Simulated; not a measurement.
# TiV2O6, LDA +U: a self-consistent calculation at fixed positions

Program: an electronic-structure code (development build), plane waves with its own PAW datasets. The cell is a known structure type with other elements put in, at an estimated volume. It was generated, and needn't be a real material.

## Input

Lengths are in Å, energies in eV and positions fractional. Keys for the starting density, mixing and convergence are left out.

```yaml
crystal:
  lattice:
    - [0.0, 3.58920671, 0.0]
    - [4.71571943, -1.79460335, 0.0]
    - [2.64327033, 0.0, -6.33756344]
  atoms:
    - { symbol: Ti, position: [0.0, 0.0, 0.0] }
    - { symbol: V, position: [0.8094, 0.6188, 0.6476] }
    - { symbol: V, position: [0.1906, 0.3812, 0.3524] }
    - { symbol: O, position: [0.657, 0.314, 0.8841] }
    - { symbol: O, position: [0.343, 0.686, 0.1159] }
    - { symbol: O, position: [0.9656, 0.9312, 0.7116] }
    - { symbol: O, position: [0.0344, 0.0688, 0.2884] }
    - { symbol: O, position: [0.6939, 0.3878, 0.436] }
    - { symbol: O, position: [0.3061, 0.6122, 0.564] }
kpoints:
  mp_grid: { grid: [5, 4, 3], shift: [0.0, 0.5, 0.5] }
magnetization:
  spin_polarized: true
scf:
  occupations: { method: fermi_dirac }
hamiltonian:
  pseudopotentials: { kind: paw }
  xc: lda
  hubbard:
    projectors: all-electron-ortho-atomic
    sites:
      - { species: Ti, l: d, u: 5.33, j: 0.78 }
      - { species: V, l: d, u: 3.88, j: 0.77 }
    double_counting: amf
basis:
  ecutwfc: 420
```

## Result

- Free energy: -11510.4647 eV per cell, -1278.9405 eV per atom (its zero depends on the PAW datasets)
- Energy extrapolated to zero smearing: -11510.4590 eV per cell
- Valence electrons: 74
- k-points at the start of the run: 30
- Spin: collinear
- Total spin moment of the cell: about 0.0 μB

Electrons near each atom are the smooth valence density's integral over a sphere (radii in Å: Ti 1.40, V 1.40, O 0.95). The spheres may overlap, only waves up to 11 Å⁻¹ are summed, and the values aren't ionic charges. The spin moments are the program's own, from other spheres that don't overlap.

| Atom | Electrons | Spin moment, μB |
|---|---|---|
| Ti 1 | 10.82 | 0.12 |
| V 2 | 14.08 | -0.10 |
| V 3 | 14.08 | -0.10 |
| O 4 | 5.67 | 0.00 |
| O 5 | 5.67 | 0.00 |
| O 6 | 5.67 | 0.05 |
| O 7 | 5.67 | 0.05 |
| O 8 | 5.70 | 0.00 |
| O 9 | 5.70 | 0.00 |

Long-wave Fourier components of the smooth valence density, as its integral over the cell times exp(-iG·r), in electrons:

| h k l | d, Å | Re | Im |
|---|---|---|---|
| 0 0 1 | 6.338 | -7.91 | 0.00 |
| 0 1 1 | 4.482 | 8.57 | 0.00 |
| 0 1 0 | 4.352 | -8.16 | 0.00 |
| 1 0 0 | 3.318 | 14.8 | 0.00 |
| 1 -1 0 | 3.318 | 14.8 | 0.00 |
| 0 1 2 | 3.218 | 24.1 | 0.00 |
| 0 0 2 | 3.169 | 2.02 | 0.00 |
| 1 0 1 | 3.135 | -15.2 | 0.00 |
| 1 -1 -1 | 3.135 | -15.2 | 0.00 |
| 0 1 -1 | 3.077 | 25.9 | 0.00 |
| 1 0 -1 | 2.777 | 15.6 | 0.00 |
| 1 -1 1 | 2.777 | 15.6 | 0.00 |
| 1 0 2 | 2.481 | -2.39 | 0.00 |
| 1 -1 -2 | 2.481 | -2.39 | 0.00 |

This state isn't known to be the ground state.
